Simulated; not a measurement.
# Rh2Si2Dy, r2SCAN: a self-consistent calculation at fixed positions

Program: an electronic-structure code (development build), plane waves with its own PAW datasets. The cell is strained, with displaced atoms. It was generated, and needn't be a real material.

## Input

Lengths are in Å, energies in eV and positions fractional. Keys for the starting density, mixing and convergence are left out.

```yaml
crystal:
  lattice:
    - [0.003541, 4.115396, -0.027823]
    - [4.110466, 0.003541, 0.070557]
    - [1.969886, 2.093822, -5.147415]
  atoms:
    - { symbol: Rh, position: [0.76504, 0.240168, 0.481481] }
    - { symbol: Rh, position: [0.247756, 0.726496, 0.510436] }
    - { symbol: Si, position: [0.385281, 0.33524, 0.267283] }
    - { symbol: Si, position: [0.642521, 0.614704, 0.741082] }
    - { symbol: Dy, position: [0.972059, 0.998583, 0.012441] }
kpoints:
  mp_grid: { grid: [5, 5, 4], shift: [0.0, 0.0, 0.5] }
magnetization:
  spin_polarized: false
scf:
  occupations: { method: gaussian, width: 0.0368 }
  lower_state_search: standard
hamiltonian:
  pseudopotentials: { kind: paw }
  xc: r2scan
basis:
  ecutwfc: 500
```

## Result

- Free energy: -24727.4059 eV per cell, -4945.4812 eV per atom (its zero depends on the PAW datasets)
- Energy extrapolated to zero smearing: -24727.3982 eV per cell
- Valence electrons: 62
- k-points at the start of the run: 50
- Spin: not polarised

Electrons near each atom are the smooth valence density's integral over a sphere (radii in Å: Rh 1.40, Si 1.40, Dy 1.40). The spheres may overlap, only waves up to 11 Å⁻¹ are summed, and the values aren't ionic charges.

| Atom | Electrons |
|---|---|
| Rh 1 | 16.57 |
| Rh 2 | 16.56 |
| Si 3 | 3.84 |
| Si 4 | 3.70 |
| Dy 5 | 17.77 |

Long-wave Fourier components of the smooth valence density, as its integral over the cell times exp(-iG·r), in electrons:

| h k l | d, Å | Re | Im |
|---|---|---|---|
| 0 0 1 | 5.166 | -12.6 | -2.03 |
| 0 1 0 | 3.863 | 11.3 | -0.38 |
| 1 0 1 | 3.841 | 13.1 | 1.72 |
| 1 0 0 | 3.805 | 13.3 | 2.74 |
| 0 1 1 | 3.774 | 10.7 | -1.52 |
| 1 1 1 | 2.911 | -6.67 | -0.50 |
| 1 -1 0 | 2.905 | -6.71 | 4.58 |
| 0 1 -1 | 2.685 | 15.3 | 1.42 |
| 1 0 2 | 2.659 | 10.2 | 0.04 |
| 1 0 -1 | 2.624 | 9.29 | 2.98 |
| 0 1 2 | 2.596 | 14.7 | -1.16 |
| 0 0 2 | 2.583 | 27.9 | -0.75 |
| 1 -1 1 | 2.569 | 29.2 | -1.14 |
| 1 1 0 | 2.552 | 29.0 | 3.22 |

This state isn't known to be the ground state.
